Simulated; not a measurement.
# TiBa2O6Ca, a composed functional: a self-consistent calculation at fixed positions

Program: an electronic-structure code (development build), plane waves with its own PAW datasets. The cell is a known structure type with other elements put in, then strained and with its atoms displaced. It was generated, and needn't be a real material.

## Input

Lengths are in Å, energies in eV and positions fractional. Keys for the starting density, mixing and convergence are left out.

```yaml
crystal:
  lattice:
    - [0.049991, 6.044238, -0.042928]
    - [5.782967, 0.049991, -0.033715]
    - [2.940424, 3.077602, -4.260573]
  atoms:
    - { symbol: Ti, position: [0.021637, 0.005558, 0.964328] }
    - { symbol: Ba, position: [0.736115, 0.251981, 0.493574] }
    - { symbol: Ba, position: [0.288465, 0.74486, 0.492555] }
    - { symbol: O, position: [0.276137, 0.23743, 0.98052] }
    - { symbol: O, position: [0.196821, 0.751858, 0.998245] }
    - { symbol: O, position: [0.766424, 0.810364, 0.972593] }
    - { symbol: O, position: [0.805503, 0.232797, 0.021939] }
    - { symbol: O, position: [0.224638, 0.228714, 0.526449] }
    - { symbol: O, position: [0.728802, 0.775163, 0.484562] }
    - { symbol: Ca, position: [0.486536, 0.490763, 0.007685] }
kpoints:
  mp_grid: { grid: [2, 2, 3], shift: [0, 0, 0] }
magnetization:
  spin_polarized: false
scf:
  occupations: { method: fermi_dirac }
hamiltonian:
  pseudopotentials: { kind: paw }
  xc:
    exchange: hjs_pbesol
    correlation: pbesol
    exx: { coeff: 0.327, omega: 0.288 }
basis:
  ecutwfc: 420
```

## Result

The hybrid ran on the mesh above. Its free energy and density were then corrected to a 4×4×4 mesh, by adding the change that a PBEsol run showed between the two meshes.

- Free energy: -19472.7429 eV per cell, -1947.2743 eV per atom (its zero depends on the PAW datasets)
- Valence electrons: 78
- k-points at the start of the run: 8
- Spin: not polarised

Electrons near each atom are the smooth valence density's integral over a sphere (radii in Å: Ti 1.40, Ba 1.40, O 0.95, Ca 1.40). The spheres may overlap, only waves up to 11 Å⁻¹ are summed, and the values aren't ionic charges.

| Atom | Electrons |
|---|---|
| Ti 1 | 12.42 |
| Ba 2 | 7.35 |
| Ba 3 | 7.36 |
| O 4 | 5.63 |
| O 5 | 5.73 |
| O 6 | 5.65 |
| O 7 | 5.62 |
| O 8 | 5.72 |
| O 9 | 5.54 |
| Ca 10 | 8.91 |

Long-wave Fourier components of the smooth valence density, as its integral over the cell times exp(-iG·r), in electrons:

| h k l | d, Å | Re | Im |
|---|---|---|---|
| 1 0 1 | 4.947 | 8.91 | 0.28 |
| 1 0 0 | 4.881 | 3.10 | -1.85 |
| 0 1 1 | 4.796 | 3.77 | 1.81 |
| 0 1 0 | 4.746 | 6.17 | -1.14 |
| 0 0 1 | 4.222 | 15.3 | 2.40 |
| 1 1 1 | 4.213 | 15.0 | 3.70 |
| 1 -1 0 | 4.143 | 16.1 | 2.59 |
| 2 0 1 | 3.022 | 12.5 | 3.51 |
| 1 1 2 | 3.010 | 9.59 | 1.01 |
| 1 -1 1 | 2.959 | 11.1 | 1.74 |
| 1 1 0 | 2.955 | 10.4 | 0.81 |
| 1 -1 -1 | 2.955 | 10.1 | -5.67 |
| 0 2 1 | 2.891 | 10.6 | 2.26 |
| 2 1 2 | 2.582 | 5.22 | 0.14 |

This state isn't known to be the ground state.
